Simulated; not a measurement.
# Fe2Ge2Er, a composed functional: a self-consistent calculation at fixed positions

Program: an electronic-structure code (development build), plane waves with its own PAW datasets. The cell matches entry 1539809 of the Crystallography Open Database, at 1.000 times its volume per atom.

## Input

Lengths are in Å, energies in eV and positions fractional. Keys for the starting density, mixing and convergence are left out.

```yaml
crystal:
  lattice:
    - [0.0, 3.931671, 0.0]
    - [3.931671, 0.0, 0.0]
    - [1.965836, 1.965836, -5.208065]
  atoms:
    - { symbol: Fe, position: [0.75, 0.25, 0.5] }
    - { symbol: Fe, position: [0.25, 0.75, 0.5] }
    - { symbol: Ge, position: [0.375, 0.375, 0.25] }
    - { symbol: Ge, position: [0.625, 0.625, 0.75] }
    - { symbol: Er, position: [0.0, 0.0, 0.0] }
kpoints:
  mp_grid: { grid: [5, 5, 4], shift: [0.5, 0.5, 0.0] }
magnetization:
  spin_polarized: false
scf:
  occupations: { method: gaussian, width: 0.0851 }
hamiltonian:
  pseudopotentials: { kind: paw }
  xc: { exchange: r2scan, correlation: pbe }
basis:
  ecutwfc: 500
```

## Result

- Free energy: -29670.5458 eV per cell, -5934.1092 eV per atom (its zero depends on the PAW datasets)
- Energy extrapolated to zero smearing: -29670.4935 eV per cell
- Valence electrons: 82
- k-points at the start of the run: 51 (the crystal's symmetry wasn't imposed)
- Spin: not polarised

Electrons near each atom are the smooth valence density's integral over a sphere (radii in Å: Fe 1.40, Ge 1.40, Er 1.40). The spheres may overlap, only waves up to 11 Å⁻¹ are summed, and the values aren't ionic charges.

| Atom | Electrons |
|---|---|
| Fe 1 | 15.95 |
| Fe 2 | 15.95 |
| Ge 3 | 13.49 |
| Ge 4 | 13.49 |
| Er 5 | 19.96 |

Long-wave Fourier components of the smooth valence density, as its integral over the cell times exp(-iG·r), in electrons:

| h k l | d, Å | Re | Im |
|---|---|---|---|
| 0 0 1 | 5.208 | -9.83 | 0.00 |
| 0 1 1 | 3.678 | 1.08 | 0.00 |
| 1 0 1 | 3.678 | 1.08 | 0.00 |
| 0 1 0 | 3.678 | 1.08 | 0.00 |
| 1 0 0 | 3.678 | 1.08 | 0.00 |
| 1 -1 0 | 2.780 | 10.4 | 0.00 |
| 1 1 1 | 2.780 | 10.4 | 0.00 |
| 0 0 2 | 2.604 | 16.1 | 0.00 |
| 0 1 2 | 2.603 | 25.7 | 0.00 |
| 1 0 2 | 2.603 | 25.7 | 0.00 |
| 0 1 -1 | 2.603 | 25.7 | 0.00 |
| 1 0 -1 | 2.603 | 25.7 | 0.00 |
| 1 1 2 | 2.453 | 32.5 | 0.00 |
| 1 -1 1 | 2.453 | 32.5 | 0.00 |

This state isn't known to be the ground state.
